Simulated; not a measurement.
# Sr2H2Br2, a composed functional: a self-consistent calculation at fixed positions

Program: an electronic-structure code (development build), plane waves with its own PAW datasets. The cell is strained, with displaced atoms. It was generated, and needn't be a real material. It carries a charge of -2 e.

## Input

Lengths are in Å, energies in eV and positions fractional. Keys for the starting density, mixing and convergence are left out.

```yaml
crystal:
  lattice:
    - [4.180084, 0.008028, -0.044012]
    - [0.008028, 4.184949, -0.072258]
    - [-0.075422, -0.123826, 7.261971]
  atoms:
    - { symbol: Sr, position: [0.008162, 0.475196, 0.140159] }
    - { symbol: Sr, position: [0.45267, 0.042178, 0.831854] }
    - { symbol: H, position: [0.016338, 0.014899, 0.024228] }
    - { symbol: H, position: [0.500486, 0.482375, 0.982643] }
    - { symbol: Br, position: [0.018219, 0.559954, 0.687186] }
    - { symbol: Br, position: [0.467105, 0.957931, 0.322696] }
kpoints:
  mp_grid: { grid: [4, 4, 3], shift: [0.0, 0.5, 0.0] }
magnetization:
  spin_polarized: false
scf:
  occupations: { method: gaussian, width: 0.0642 }
  lower_state_search: "off"
hamiltonian:
  pseudopotentials: { kind: paw }
  xc: { exchange: { rpbe: 0.62, pbe: 0.38 }, correlation: pbe }
total_charge: -2
basis:
  ecutwfc: 420
```

## Result

- Free energy: -12690.8062 eV per cell, -2115.1344 eV per atom (its zero depends on the PAW datasets)
- Energy extrapolated to zero smearing: -12690.8011 eV per cell
- Valence electrons: 38
- k-points at the start of the run: 24
- Spin: not polarised

Electrons near each atom are the smooth valence density's integral over a sphere (radii in Å: Sr 1.40, H 0.66, Br 1.40). The spheres may overlap, only waves up to 11 Å⁻¹ are summed, and the values aren't ionic charges.

| Atom | Electrons |
|---|---|
| Sr 1 | 8.34 |
| Sr 2 | 8.36 |
| H 3 | 0.71 |
| H 4 | 0.71 |
| Br 5 | 6.28 |
| Br 6 | 6.23 |

Long-wave Fourier components of the smooth valence density, as the integral over the cell of the density times exp(-iG·r), in electrons:

| h k l | d, Å | Re | Im |
|---|---|---|---|
| 0 0 1 | 7.258 | 6.61 | 0.96 |
| 0 1 0 | 4.183 | 0.06 | -0.05 |
| 1 0 0 | 4.179 | 0.31 | -3.77 |
| 0 1 -1 | 3.679 | -1.36 | -4.79 |
| 1 0 -1 | 3.655 | 0.20 | 1.86 |
| 0 0 2 | 3.629 | -7.28 | -0.47 |
| 1 0 1 | 3.590 | 2.03 | -2.98 |
| 0 1 1 | 3.572 | -0.90 | -0.26 |
| 1 1 0 | 2.962 | -12.5 | -0.65 |
| 1 -1 0 | 2.952 | -12.2 | -2.16 |
| 0 1 -2 | 2.789 | -1.60 | -11.3 |
| 1 1 -1 | 2.780 | 0.83 | 0.12 |
| 1 0 -2 | 2.769 | -0.01 | 12.7 |
| 1 -1 1 | 2.743 | 2.37 | -0.39 |

This state isn't known to be the ground state.
